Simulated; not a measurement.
# CaMg2Pr2, PBEsol: a self-consistent calculation at fixed positions

Program: an electronic-structure code (development build), plane waves with its own PAW datasets. The cell is a known structure type with other elements put in, then strained and with its atoms displaced. It was generated, and needn't be a real material.

## Input

Lengths are in Å, energies in eV and positions fractional. Keys for the starting density, mixing and convergence are left out.

```yaml
crystal:
  lattice:
    - [2.340896, 4.240101, -0.091437]
    - [-2.289623, 4.210499, 0.078783]
    - [-0.279648, -0.012002, 7.520252]
  atoms:
    - { symbol: Ca, position: [0.992783, 0.993957, 0.995139] }
    - { symbol: Mg, position: [0.336667, 0.326728, 0.608639] }
    - { symbol: Mg, position: [0.666155, 0.67013, 0.37266] }
    - { symbol: Pr, position: [0.323739, 0.312669, 0.237872] }
    - { symbol: Pr, position: [0.646442, 0.639484, 0.76044] }
kpoints:
  mp_grid: { grid: [5, 5, 3], shift: [0.5, 0.0, 0.5] }
magnetization:
  spin_polarized: false
scf:
  occupations: { method: gaussian, width: 0.026 }
  lower_state_search: "off"
hamiltonian:
  pseudopotentials: { kind: paw }
  xc: pbesol
basis:
  ecutwfc: 420
```

## Result

- Free energy: -19294.7752 eV per cell, -3858.9550 eV per atom (its zero depends on the PAW datasets)
- Energy extrapolated to zero smearing: -19294.7651 eV per cell
- Valence electrons: 56
- k-points at the start of the run: 38
- Spin: not polarised

Electrons near each atom are the smooth valence density's integral over a sphere (radii in Å: Ca 1.40, Mg 1.40, Pr 1.40). The spheres may overlap, only waves up to 11 Å⁻¹ are summed, and the values aren't ionic charges.

| Atom | Electrons |
|---|---|
| Ca 1 | 8.57 |
| Mg 2 | 9.11 |
| Mg 3 | 9.12 |
| Pr 4 | 10.56 |
| Pr 5 | 10.53 |

Long-wave Fourier components of the smooth valence density, as its integral over the cell times exp(-iG·r), in electrons:

| h k l | d, Å | Re | Im |
|---|---|---|---|
| 0 0 1 | 7.505 | -3.33 | -0.54 |
| 1 1 0 | 4.225 | -8.48 | -1.18 |
| 1 0 0 | 4.075 | -9.54 | -0.38 |
| 0 1 0 | 4.033 | -8.60 | -1.02 |
| 0 0 2 | 3.752 | -6.35 | 0.43 |
| 1 1 -1 | 3.686 | 8.48 | -3.65 |
| 1 0 -1 | 3.685 | 14.8 | 1.35 |
| 1 1 1 | 3.678 | 15.2 | 3.58 |
| 0 1 1 | 3.650 | 8.48 | -0.53 |
| 1 0 1 | 3.486 | 8.82 | 0.03 |
| 0 1 -1 | 3.463 | 13.0 | 1.81 |
| 1 0 -2 | 2.856 | 22.9 | -0.97 |
| 0 1 2 | 2.838 | -3.19 | -0.45 |
| 1 1 -2 | 2.809 | -3.71 | 2.31 |

This state isn't known to be the ground state.
